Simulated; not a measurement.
# WO3Na, r2SCAN +U: a self-consistent calculation at fixed positions

Program: an electronic-structure code (development build), plane waves with its own PAW datasets. The cell is a known structure type with other elements put in, at an estimated volume. It was generated, and needn't be a real material.

## Input

Lengths are in Å, energies in eV and positions fractional. Keys for the starting density, mixing and convergence are left out.

```yaml
crystal:
  lattice:
    - [4.00434546, 0.0, 0.0]
    - [0.0, 4.00434546, 0.0]
    - [0.0, 0.0, 4.00434546]
  atoms:
    - { symbol: W, position: [0.0, 0.0, 0.0], spin: 1.0 }
    - { symbol: O, position: [0.5, 0.0, 0.0] }
    - { symbol: O, position: [0.0, 0.5, 0.0] }
    - { symbol: O, position: [0.0, 0.0, 0.5] }
    - { symbol: Na, position: [0.5, 0.5, 0.5] }
kpoints:
  mp_grid: { grid: [5, 5, 5], shift: [0.0, 0.0, 0.0] }
magnetization:
  spin_polarized: true
scf:
  occupations: { method: fermi_dirac, width: 0.0464 }
hamiltonian:
  pseudopotentials: { kind: paw }
  xc: r2scan
  hubbard:
    projectors: all-electron-ortho-atomic
    sites: [{ species: W, l: d, u_eff: 1.07 }]
basis:
  ecutwfc: 500
```

## Result

- Free energy: -13593.6316 eV per cell, -2718.7263 eV per atom (its zero depends on the PAW datasets)
- Energy extrapolated to zero smearing: -13593.6255 eV per cell
- Valence electrons: 41
- k-points at the start of the run: 10
- Spin: collinear
- Total spin moment of the cell: about 0.8 μB

Electrons near each atom are the smooth valence density's integral over a sphere (radii in Å: W 1.40, O 0.95, Na 1.40). The spheres may overlap, only waves up to 11 Å⁻¹ are summed, and the values aren't ionic charges. The spin moments are the program's own, from other spheres that don't overlap.

| Atom | Electrons | Spin moment, μB |
|---|---|---|
| W 1 | 12.79 | 0.40 |
| O 2 | 5.76 | 0.00 |
| O 3 | 5.76 | 0.00 |
| O 4 | 5.76 | 0.00 |
| Na 5 | 8.18 | 0.00 |

Eigenvalues of the Hubbard occupation matrices (spin up; spin down):

- W 1 5d: 0.34 0.34 0.55 0.55 0.55; 0.30 0.30 0.30 0.34 0.34

Long-wave Fourier components of the smooth valence density, as its integral over the cell times exp(-iG·r), in electrons:

| h k l | d, Å | Re | Im |
|---|---|---|---|
| 0 0 1 | 4.004 | 7.02 | 0.00 |
| 0 1 0 | 4.004 | 7.02 | 0.00 |
| 1 0 0 | 4.004 | 7.02 | 0.00 |
| 0 1 1 | 2.832 | 8.79 | 0.00 |
| 0 1 -1 | 2.832 | 8.79 | 0.00 |
| 1 0 1 | 2.832 | 8.79 | 0.00 |
| 1 0 -1 | 2.832 | 8.79 | 0.00 |
| 1 1 0 | 2.832 | 8.79 | 0.00 |
| 1 -1 0 | 2.832 | 8.79 | 0.00 |
| 1 1 1 | 2.312 | -11.6 | 0.00 |
| 1 1 -1 | 2.312 | -11.6 | 0.00 |
| 1 -1 1 | 2.312 | -11.6 | 0.00 |
| 1 -1 -1 | 2.312 | -11.6 | 0.00 |
| 0 0 2 | 2.002 | 18.4 | 0.00 |

This state isn't known to be the ground state.
